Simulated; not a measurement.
# TlFe2Se4Cd, a composed functional: a self-consistent calculation at fixed positions

Program: an electronic-structure code (development build), plane waves with its own PAW datasets. The cell is a known structure type with other elements put in, at an estimated volume. It was generated, and needn't be a real material.

## Input

Lengths are in Å, energies in eV and positions fractional. Keys for the starting density, mixing and convergence are left out.

```yaml
crystal:
  lattice:
    - [0.0, 5.817785, 0.0]
    - [5.817785, 0.0, 0.0]
    - [2.908892, 2.908892, -5.593553]
  atoms:
    - { symbol: Tl, position: [0.5, 0.5, 0.0] }
    - { symbol: Fe, position: [0.25, 0.75, 0.5] }
    - { symbol: Fe, position: [0.75, 0.25, 0.5] }
    - { symbol: Se, position: [0.4042, 0.4042, 0.7326] }
    - { symbol: Se, position: [0.5958, 0.1368, 0.2674] }
    - { symbol: Se, position: [0.8632, 0.8632, 0.7326] }
    - { symbol: Se, position: [0.1368, 0.5958, 0.2674] }
    - { symbol: Cd, position: [0.0, 0.0, 0.0] }
kpoints:
  mp_grid: { grid: [4, 4, 3], shift: [0.5, 0.5, 0.5] }
magnetization:
  spin_polarized: false
scf:
  occupations: { method: fermi_dirac }
  lower_state_search: "off"
hamiltonian:
  pseudopotentials: { kind: paw }
  xc: { exchange: { rpbe: 0.49, slater: 0.51 }, correlation: lda }
basis:
  ecutwfc: 420
```

## Result

- Free energy: -50279.1238 eV per cell, -6284.8905 eV per atom (its zero depends on the PAW datasets)
- Energy extrapolated to zero smearing: -50278.9332 eV per cell
- Valence electrons: 129
- k-points at the start of the run: 16
- Spin: not polarised

Electrons near each atom are the smooth valence density's integral over a sphere (radii in Å: Tl 1.40, Fe 1.40, Se 1.40, Cd 1.40). The spheres may overlap, only waves up to 11 Å⁻¹ are summed, and the values aren't ionic charges.

| Atom | Electrons |
|---|---|
| Tl 1 | 11.78 |
| Fe 2 | 15.54 |
| Fe 3 | 15.54 |
| Se 4 | 15.24 |
| Se 5 | 15.24 |
| Se 6 | 15.24 |
| Se 7 | 15.24 |
| Cd 8 | 18.72 |

Long-wave Fourier components of the smooth valence density, as its integral over the cell times exp(-iG·r), in electrons:

| h k l | d, Å | Re | Im |
|---|---|---|---|
| 0 0 1 | 5.594 | -6.87 | 0.00 |
| 0 1 0 | 5.162 | 2.26 | 0.00 |
| 0 1 1 | 5.162 | 2.26 | 0.00 |
| 1 0 1 | 5.162 | 2.26 | 0.00 |
| 1 0 0 | 5.162 | 2.26 | 0.00 |
| 1 1 1 | 4.114 | -0.74 | 0.00 |
| 1 -1 0 | 4.114 | -0.74 | 0.00 |
| 1 1 0 | 3.314 | 45.9 | 45.3 |
| 1 1 2 | 3.314 | 45.9 | -45.3 |
| 1 -1 1 | 3.314 | 45.9 | 45.3 |
| 1 -1 -1 | 3.314 | 45.9 | -45.3 |
| 0 1 2 | 3.139 | 11.3 | 0.00 |
| 0 1 -1 | 3.139 | 11.3 | 0.00 |
| 1 0 2 | 3.139 | 11.3 | 0.00 |

This state isn't known to be the ground state.
